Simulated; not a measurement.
# P8N2, r2SCAN: a self-consistent calculation at fixed positions

Program: an electronic-structure code (development build), plane waves with its own PAW datasets. The cell is a known structure type with other elements put in, then strained and with its atoms displaced. It was generated, and needn't be a real material.

## Input

Lengths are in Å, energies in eV and positions fractional. Keys for the starting density, mixing and convergence are left out.

```yaml
crystal:
  lattice:
    - [0.023401, 4.938742, -0.07164]
    - [4.684302, -2.446526, -0.042921]
    - [0.27243, 2.590896, -8.242262]
  atoms:
    - { symbol: P, position: [0.109065, 0.818473, 0.605915] }
    - { symbol: P, position: [0.900214, 0.685698, 0.891829] }
    - { symbol: P, position: [0.894882, 0.175737, 0.392853] }
    - { symbol: P, position: [0.102092, 0.314241, 0.107428] }
    - { symbol: "N", position: [0.177864, 0.244284, 0.249727] }
    - { symbol: "N", position: [0.828781, 0.760105, 0.745562] }
    - { symbol: P, position: [0.45982, 0.49268, 0.294463] }
    - { symbol: P, position: [0.257325, 0.004118, 0.211525] }
    - { symbol: P, position: [0.529709, 0.496839, 0.714294] }
    - { symbol: P, position: [0.748474, 0.005784, 0.790163] }
kpoints:
  mp_grid: { grid: [4, 4, 3], shift: [0.5, 0.0, 0.0] }
magnetization:
  spin_polarized: false
scf:
  occupations: { method: fermi_dirac }
  lower_state_search: "off"
hamiltonian:
  pseudopotentials: { kind: paw }
  xc: r2scan
basis:
  ecutwfc: 500
```

## Result

- Free energy: -6819.7133 eV per cell, -681.9713 eV per atom (its zero depends on the PAW datasets)
- Energy extrapolated to zero smearing: -6819.6306 eV per cell
- Valence electrons: 50
- k-points at the start of the run: 24
- Spin: not polarised

Electrons near each atom are the smooth valence density's integral over a sphere (radii in Å: P 1.39, N 1.02). The spheres may overlap, only waves up to 11 Å⁻¹ are summed, and the values aren't ionic charges.

| Atom | Electrons |
|---|---|
| P 1 | 5.78 |
| P 2 | 5.38 |
| P 3 | 5.75 |
| P 4 | 5.50 |
| N 5 | 6.60 |
| N 6 | 6.50 |
| P 7 | 5.43 |
| P 8 | 5.73 |
| P 9 | 5.25 |
| P 10 | 5.54 |

Long-wave Fourier components of the smooth valence density, as its integral over the cell times exp(-iG·r), in electrons:

| h k l | d, Å | Re | Im |
|---|---|---|---|
| 0 0 1 | 8.198 | -0.21 | 0.03 |
| 0 1 0 | 4.691 | 0.68 | -0.39 |
| 1 0 1 | 4.287 | -12.6 | 0.18 |
| 1 -1 1 | 4.211 | 6.33 | -0.14 |
| 1 -1 0 | 4.205 | 12.8 | -0.01 |
| 1 0 0 | 4.185 | 6.97 | -0.38 |
| 0 1 1 | 4.159 | -15.2 | -0.16 |
| 0 0 2 | 4.099 | -15.2 | 0.11 |
| 0 1 -1 | 3.989 | 13.4 | -0.12 |
| 1 0 2 | 3.504 | -4.64 | -0.08 |
| 1 -1 2 | 3.411 | -12.5 | 0.18 |
| 1 -1 -1 | 3.400 | -4.50 | 0.24 |
| 1 0 -1 | 3.342 | 12.0 | -0.10 |
| 0 1 2 | 3.163 | -0.15 | 0.14 |

This state isn't known to be the ground state.
